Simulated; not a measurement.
# NBiNdGd2, a composed functional: a self-consistent calculation at fixed positions

Program: an electronic-structure code (development build), plane waves with its own PAW datasets. The cell is a crystal's, with a point defect. It was generated, and needn't be a real material.

## Input

Lengths are in Å, energies in eV and positions fractional. Keys for the starting density, mixing and convergence are left out.

```yaml
crystal:
  lattice:
    - [5.104472, 0.009728, 0.034801]
    - [0.009728, 5.04205, -0.023159]
    - [0.034801, -0.023159, 5.020515]
  atoms:
    - { symbol: "N", position: [0.507841, 0.531549, 0.494591] }
    - { symbol: Bi, position: [0.007253, 0.980664, 0.999174] }
    - { symbol: Nd, position: [0.975621, 0.476541, 0.510052] }
    - { symbol: Gd, position: [0.473613, 0.000247, 0.496915] }
    - { symbol: Gd, position: [0.527683, 0.538897, 0.006589] }
kpoints:
  mp_grid: { grid: [4, 4, 4], shift: [0.5, 0.5, 0.0] }
magnetization:
  spin_polarized: false
scf:
  occupations: { method: fermi_dirac, width: 0.0184 }
  lower_state_search: standard
hamiltonian:
  pseudopotentials: { kind: paw }
  xc: { exchange: r2scan, correlation: pbe }
basis:
  ecutwfc: 500
```

## Result

- Free energy: -38815.2180 eV per cell, -7763.0436 eV per atom (its zero depends on the PAW datasets)
- Energy extrapolated to zero smearing: -38815.2134 eV per cell
- Valence electrons: 70
- k-points at the start of the run: 32
- Spin: not polarised

Electrons near each atom are the smooth valence density's integral over a sphere (radii in Å: N 1.02, Bi 1.40, Nd 1.40, Gd 1.40). The spheres may overlap, only waves up to 11 Å⁻¹ are summed, and the values aren't ionic charges.

| Atom | Electrons |
|---|---|
| N 1 | 4.82 |
| Bi 2 | 12.96 |
| Nd 3 | 11.60 |
| Gd 4 | 15.92 |
| Gd 5 | 15.92 |

Long-wave Fourier components of the smooth valence density, as its integral over the cell times exp(-iG·r), in electrons:

| h k l | d, Å | Re | Im |
|---|---|---|---|
| 1 0 0 | 5.104 | -11.0 | 1.41 |
| 0 1 0 | 5.042 | -2.55 | 4.31 |
| 0 0 1 | 5.020 | -3.07 | -0.32 |
| 1 0 1 | 3.604 | 5.64 | 3.67 |
| 1 1 0 | 3.594 | 4.85 | -9.58 |
| 1 -1 0 | 3.580 | 5.49 | -2.19 |
| 0 1 -1 | 3.574 | -2.80 | 4.52 |
| 1 0 -1 | 3.555 | 5.64 | 0.83 |
| 0 1 1 | 3.541 | -2.38 | 4.35 |
| 1 -1 1 | 2.937 | 31.2 | 0.00 |
| 1 1 1 | 2.927 | 30.0 | 0.14 |
| 1 1 -1 | 2.918 | 30.1 | 1.43 |
| 1 -1 -1 | 2.893 | 30.6 | 1.42 |
| 2 0 0 | 2.552 | 31.6 | 0.52 |

This state isn't known to be the ground state.
